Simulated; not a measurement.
# CdTe, r2SCAN: a self-consistent calculation at fixed positions

Program: an electronic-structure code (development build), plane waves with its own PAW datasets. The cell is a known structure type with other elements put in, then strained and with its atoms displaced. It was generated, and needn't be a real material.

## Input

Lengths are in Å, energies in eV and positions fractional. Keys for the starting density, mixing and convergence are left out.

```yaml
crystal:
  lattice:
    - [-0.000462, 3.285404, 3.281355]
    - [3.290438, -0.001443, 3.282337]
    - [3.290544, 3.286492, -0.00155]
  atoms:
    - { symbol: Cd, position: [0.006426, 0.988687, 0.011729] }
    - { symbol: Te, position: [0.49065, 0.488774, 0.492969] }
kpoints:
  mp_grid: { grid: [5, 5, 5], shift: [0.5, 0.0, 0.5] }
magnetization:
  spin_polarized: false
scf:
  occupations: { method: fermi_dirac }
  lower_state_search: "off"
hamiltonian:
  pseudopotentials: { kind: paw }
  xc: r2scan
basis:
  ecutwfc: 500
```

## Result

- Free energy: -15263.4227 eV per cell, -7631.7114 eV per atom (its zero depends on the PAW datasets)
- Energy extrapolated to zero smearing: -15263.4141 eV per cell
- Valence electrons: 36
- k-points at the start of the run: 63
- Spin: not polarised

Electrons near each atom are the smooth valence density's integral over a sphere (radii in Å: Cd 1.40, Te 1.40). The spheres may overlap, only waves up to 11 Å⁻¹ are summed, and the values aren't ionic charges.

| Atom | Electrons |
|---|---|
| Cd 1 | 18.42 |
| Te 2 | 14.01 |

Long-wave Fourier components of the smooth valence density, as its integral over the cell times exp(-iG·r), in electrons:

| h k l | d, Å | Re | Im |
|---|---|---|---|
| 0 0 1 | 3.796 | 4.02 | -1.63 |
| 0 1 0 | 3.796 | 4.04 | 0.29 |
| 1 0 0 | 3.795 | 4.06 | -1.29 |
| 1 1 1 | 3.794 | 4.21 | -2.62 |
| 0 1 1 | 3.291 | 24.2 | 1.11 |
| 1 0 1 | 3.287 | 24.1 | -0.59 |
| 1 1 0 | 3.283 | 24.2 | 1.73 |
| 1 -1 0 | 2.326 | 18.1 | -1.31 |
| 1 1 2 | 2.325 | 17.9 | 0.26 |
| 1 0 -1 | 2.324 | 18.1 | 0.47 |
| 1 2 1 | 2.324 | 17.9 | 2.03 |
| 0 1 -1 | 2.324 | 18.0 | 1.78 |
| 2 1 1 | 2.322 | 17.9 | 0.73 |
| 0 1 2 | 1.984 | 3.40 | -1.63 |

This state isn't known to be the ground state.
